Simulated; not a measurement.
# K4O6Te2, PBE: a self-consistent calculation at fixed positions

Program: an electronic-structure code (development build), plane waves with its own PAW datasets. The cell is disordered. It was generated, and needn't be a real material.

## Input

Lengths are in Å, energies in eV and positions fractional. Keys for the starting density, mixing and convergence are left out.

```yaml
crystal:
  lattice:
    - [6.707126, -0.10106, 0.998968]
    - [0.68136, 7.035559, -0.045518]
    - [0.317517, 0.801494, 5.580291]
  atoms:
    - { symbol: K, position: [0.926486, 0.132198, 0.171298] }
    - { symbol: O, position: [0.58018, 0.287667, 0.43982] }
    - { symbol: O, position: [0.89643, 0.041547, 0.665783] }
    - { symbol: O, position: [0.787626, 0.293118, 0.611855] }
    - { symbol: O, position: [0.951436, 0.724498, 0.49418] }
    - { symbol: O, position: [0.495676, 0.819865, 0.089977] }
    - { symbol: O, position: [0.910872, 0.501248, 0.273384] }
    - { symbol: K, position: [0.268471, 0.881516, 0.731559] }
    - { symbol: K, position: [0.506495, 0.420007, 0.983373] }
    - { symbol: Te, position: [0.83322, 0.727253, 0.960784] }
    - { symbol: Te, position: [0.590741, 0.619769, 0.423022] }
    - { symbol: K, position: [0.176606, 0.388663, 0.572944] }
kpoints:
  mp_grid: { grid: [3, 3, 4], shift: [0.0, 0.0, 0.0] }
magnetization:
  spin_polarized: false
scf:
  occupations: { method: fermi_dirac }
  lower_state_search: "off"
hamiltonian:
  pseudopotentials: { kind: paw }
  xc: pbe
basis:
  ecutwfc: 420
```

## Result

- Free energy: -23502.6664 eV per cell, -1958.5555 eV per atom (its zero depends on the PAW datasets)
- Energy extrapolated to zero smearing: -23502.5126 eV per cell
- Valence electrons: 104
- k-points at the start of the run: 19
- Spin: not polarised

Electrons near each atom are the smooth valence density's integral over a sphere (radii in Å: K 1.40, O 0.95, Te 1.40). The spheres may overlap, only waves up to 11 Å⁻¹ are summed, and the values aren't ionic charges.

| Atom | Electrons |
|---|---|
| K 1 | 7.85 |
| O 2 | 5.39 |
| O 3 | 5.34 |
| O 4 | 5.31 |
| O 5 | 5.32 |
| O 6 | 5.45 |
| O 7 | 5.45 |
| K 8 | 7.87 |
| K 9 | 7.90 |
| Te 10 | 13.92 |
| Te 11 | 13.95 |
| K 12 | 7.88 |

Long-wave Fourier components of the smooth valence density, as the integral over the cell of the density times exp(-iG·r), in electrons:

| h k l | d, Å | Re | Im |
|---|---|---|---|
| 0 1 0 | 6.989 | -15.6 | 13.0 |
| 1 0 0 | 6.637 | 2.51 | 25.5 |
| 0 0 1 | 5.488 | -9.56 | -0.59 |
| 1 1 0 | 4.946 | 6.10 | -9.28 |
| 1 0 1 | 4.691 | 9.49 | 7.69 |
| 1 -1 0 | 4.690 | 16.3 | -4.76 |
| 0 1 1 | 4.611 | 9.58 | 20.4 |
| 1 1 1 | 4.189 | -16.0 | 6.96 |
| 0 1 -1 | 4.072 | 9.37 | 0.56 |
| 1 0 -1 | 3.882 | -9.68 | -2.97 |
| 1 -1 1 | 3.655 | 8.87 | -3.91 |
| 0 2 0 | 3.494 | -12.3 | 1.45 |
| 1 -1 -1 | 3.482 | 1.42 | 0.50 |
| 2 0 0 | 3.318 | 10.1 | 10.4 |

This state isn't known to be the ground state.
